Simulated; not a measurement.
# Na3BBr, PBEsol: a self-consistent calculation at fixed positions

Program: an electronic-structure code (development build), plane waves with its own PAW datasets. The cell is a known structure type with other elements put in, then strained and with its atoms displaced. It was generated, and needn't be a real material.

## Input

Lengths are in Å, energies in eV and positions fractional. Keys for the starting density, mixing and convergence are left out.

```yaml
crystal:
  lattice:
    - [4.553673, 0.168245, 0.074904]
    - [0.168245, 4.682082, -0.127937]
    - [0.074904, -0.127937, 4.54882]
  atoms:
    - { symbol: Na, position: [0.503719, 0.995683, 0.505699] }
    - { symbol: Na, position: [0.002039, 0.50018, 0.505556] }
    - { symbol: Na, position: [0.503364, 0.497907, 0.00411] }
    - { symbol: B, position: [0.506203, 0.496327, 0.503596] }
    - { symbol: Br, position: [0.000178, 0.004439, 0.000328] }
kpoints:
  mp_grid: { grid: [4, 4, 4], shift: [0.5, 0.5, 0.5] }
magnetization:
  spin_polarized: false
scf:
  occupations: { method: methfessel_paxton, width: 0.0135 }
  lower_state_search: "off"
hamiltonian:
  pseudopotentials: { kind: paw }
  xc: pbesol
basis:
  ecutwfc: 420
```

## Result

- Free energy: -7314.1694 eV per cell, -1462.8339 eV per atom (its zero depends on the PAW datasets)
- Energy extrapolated to zero smearing: -7314.1694 eV per cell
- Valence electrons: 37
- k-points at the start of the run: 32
- Spin: not polarised

Electrons near each atom are the smooth valence density's integral over a sphere (radii in Å: Na 1.40, B 1.15, Br 1.40). The spheres may overlap, only waves up to 11 Å⁻¹ are summed, and the values aren't ionic charges.

| Atom | Electrons |
|---|---|
| Na 1 | 8.49 |
| Na 2 | 8.54 |
| Na 3 | 8.55 |
| B 4 | 2.45 |
| Br 5 | 6.06 |

Long-wave Fourier components of the smooth valence density, as its integral over the cell times exp(-iG·r), in electrons:

| h k l | d, Å | Re | Im |
|---|---|---|---|
| 0 1 0 | 4.667 | -5.08 | -0.08 |
| 1 0 0 | 4.543 | -5.09 | 0.33 |
| 0 0 1 | 4.542 | -5.08 | 0.39 |
| 1 1 0 | 3.383 | -1.79 | -0.11 |
| 0 1 -1 | 3.352 | -1.82 | -0.49 |
| 1 0 1 | 3.271 | -1.93 | 0.14 |
| 0 1 1 | 3.165 | -2.05 | -0.20 |
| 1 0 -1 | 3.155 | -2.09 | -0.12 |
| 1 -1 0 | 3.141 | -2.08 | 0.18 |
| 1 1 -1 | 2.732 | 20.4 | 0.43 |
| 1 1 1 | 2.694 | 20.2 | -0.75 |
| 1 -1 1 | 2.663 | 20.0 | -1.07 |
| 1 -1 -1 | 2.510 | 19.3 | 0.09 |
| 0 2 0 | 2.333 | 19.8 | 0.41 |

This state isn't known to be the ground state.
